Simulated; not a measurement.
# Cs2NaVCl6, r2SCAN: a self-consistent calculation at fixed positions

Program: an electronic-structure code (development build), plane waves with its own PAW datasets. The cell is a slab in vacuum. It was generated, and needn't be a real material.

## Input

Lengths are in Å, energies in eV and positions fractional. Keys for the starting density, mixing and convergence are left out.

```yaml
crystal:
  lattice:
    - [7.4654, 0.0, 0.0]
    - [-0.140449, -7.388882, 0.0]
    - [0.0, 0.0, 20.0332077]
  atoms:
    - { symbol: Cs, position: [0.115963, 0.400393, 0.44152079] }
    - { symbol: Cs, position: [0.608649, 0.871559, 0.44299336] }
    - { symbol: Na, position: [0.100658, 0.89887, 0.56581779] }
    - { symbol: V, position: [0.616986, 0.371339, 0.57570449] }
    - { symbol: Cl, position: [0.864986, 0.152911, 0.57143824] }
    - { symbol: Cl, position: [0.391338, 0.149762, 0.57255939] }
    - { symbol: Cl, position: [0.389814, 0.613769, 0.57099787] }
    - { symbol: Cl, position: [0.842262, 0.624007, 0.57434588] }
    - { symbol: Cl, position: [0.635047, 0.390913, 0.45125311] }
    - { symbol: Cl, position: [0.115521, 0.889825, 0.42429551] }
kpoints:
  mp_grid: { grid: [3, 3, 1], shift: [0.5, 0.5, 0.0] }
magnetization:
  spin_polarized: false
scf:
  occupations: { method: cold, width: 0.0432 }
  lower_state_search: "off"
hamiltonian:
  pseudopotentials: { kind: paw }
  xc: r2scan
efield:
  axis: 3
  dipole_correction: true
  amplitude: 0.184
basis:
  ecutwfc: 500
```

## Result

- Free energy: -22295.0687 eV per cell, -2229.5069 eV per atom (its zero depends on the PAW datasets)
- Energy extrapolated to zero smearing: -22295.0603 eV per cell
- Valence electrons: 82
- k-points at the start of the run: 5
- Spin: not polarised

Electrons near each atom are the smooth valence density's integral over a sphere (radii in Å: Cs 1.40, Na 1.40, V 1.40, Cl 1.28). The spheres may overlap, only waves up to 11 Å⁻¹ are summed, and the values aren't ionic charges.

| Atom | Electrons |
|---|---|
| Cs 1 | 6.67 |
| Cs 2 | 6.67 |
| Na 3 | 8.20 |
| V 4 | 11.73 |
| Cl 5 | 6.22 |
| Cl 6 | 6.23 |
| Cl 7 | 6.20 |
| Cl 8 | 6.21 |
| Cl 9 | 6.21 |
| Cl 10 | 6.20 |

Long-wave Fourier components of the smooth valence density, as the integral over the cell of the density times exp(-iG·r), in electrons:

| h k l | d, Å | Re | Im |
|---|---|---|---|
| 0 0 1 | 20.033 | -73.5 | 10.1 |
| 0 0 2 | 10.017 | 50.6 | -17.3 |
| 1 0 0 | 7.464 | -3.63 | 5.19 |
| 0 1 0 | 7.389 | -4.13 | -4.06 |
| 1 0 1 | 6.994 | 0.16 | -7.78 |
| 1 0 -1 | 6.994 | 6.56 | -1.68 |
| 0 1 1 | 6.932 | 7.28 | 1.34 |
| 0 1 -1 | 6.932 | 0.29 | 6.06 |
| 0 0 3 | 6.678 | -20.6 | 19.7 |
| 1 0 2 | 5.985 | 2.53 | 8.37 |
| 1 0 -2 | 5.985 | -7.73 | -1.39 |
| 0 1 2 | 5.946 | -8.60 | 0.95 |
| 0 1 -2 | 5.946 | 2.90 | -6.32 |
| 1 -1 0 | 5.302 | 2.98 | -17.8 |

This state isn't known to be the ground state.
